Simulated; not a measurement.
# Sc2Au2Si2, revPBE with spin-orbit coupling: a self-consistent calculation at fixed positions

Program: an electronic-structure code (development build), plane waves with its own PAW datasets. The cell matches entry 1510292 of the Crystallography Open Database, at 0.988 times its volume per atom.

## Input

Lengths are in Å, energies in eV and positions fractional. Keys for the starting density, mixing and convergence are left out.

```yaml
crystal:
  lattice:
    - [4.195387, 0.0, 0.0]
    - [-2.097694, 3.633313, 0.0]
    - [0.0, 0.0, 6.776168]
  atoms:
    - { symbol: Sc, position: [0.0, 0.0, 0.5] }
    - { symbol: Au, position: [0.6667, 0.3333, 0.2158] }
    - { symbol: Au, position: [0.6666, 0.3333, 0.7842] }
    - { symbol: Sc, position: [0.0, 0.0, 0.0] }
    - { symbol: Si, position: [0.3333, 0.6667, 0.297] }
    - { symbol: Si, position: [0.3334, 0.6667, 0.703] }
kpoints:
  mp_grid: { grid: [5, 5, 3], shift: [0.0, 0.0, 0.5] }
magnetization:
  noncollinear: true
  spin_orbit: true
scf:
  occupations: { method: fermi_dirac }
hamiltonian:
  pseudopotentials: { kind: paw_fr }
  xc: revpbe
basis:
  ecutwfc: 420
```

## Result

- Free energy: -31952.1811 eV per cell, -5325.3635 eV per atom (its zero depends on the PAW datasets)
- Energy extrapolated to zero smearing: -31952.1598 eV per cell
- Valence electrons: 68
- k-points at the start of the run: 24
- Spin: spinor wavefunctions, with every site's spin moment under 0.01 μB

Electrons near each atom are the smooth valence density's integral over a sphere (radii in Å: Sc 1.40, Au 1.40, Si 1.40). The spheres may overlap, only waves up to 11 Å⁻¹ are summed, and the values aren't ionic charges.

| Atom | Electrons |
|---|---|
| Sc 1 | 9.64 |
| Au 2 | 18.16 |
| Au 3 | 18.16 |
| Sc 4 | 9.59 |
| Si 5 | 3.61 |
| Si 6 | 3.61 |

Long-wave Fourier components of the smooth valence density, as its integral over the cell times exp(-iG·r), in electrons:

| h k l | d, Å | Re | Im |
|---|---|---|---|
| 0 0 1 | 6.776 | 5.47 | 0.00 |
| 0 1 0 | 3.633 | -0.58 | -20.5 |
| 1 0 0 | 3.633 | -0.59 | 20.5 |
| 1 -1 0 | 3.633 | -0.59 | -20.5 |
| 0 0 2 | 3.388 | -11.9 | 0.00 |
| 0 1 1 | 3.202 | -2.26 | -5.23 |
| 0 1 -1 | 3.202 | -2.26 | -5.23 |
| 1 0 1 | 3.202 | -2.26 | 5.22 |
| 1 0 -1 | 3.202 | -2.26 | 5.24 |
| 1 -1 1 | 3.202 | -2.26 | -5.22 |
| 1 -1 -1 | 3.202 | -2.26 | -5.24 |
| 0 1 2 | 2.478 | 19.5 | 14.3 |
| 0 1 -2 | 2.478 | 19.5 | 14.3 |
| 1 0 2 | 2.478 | 19.5 | -14.3 |

This state isn't known to be the ground state.
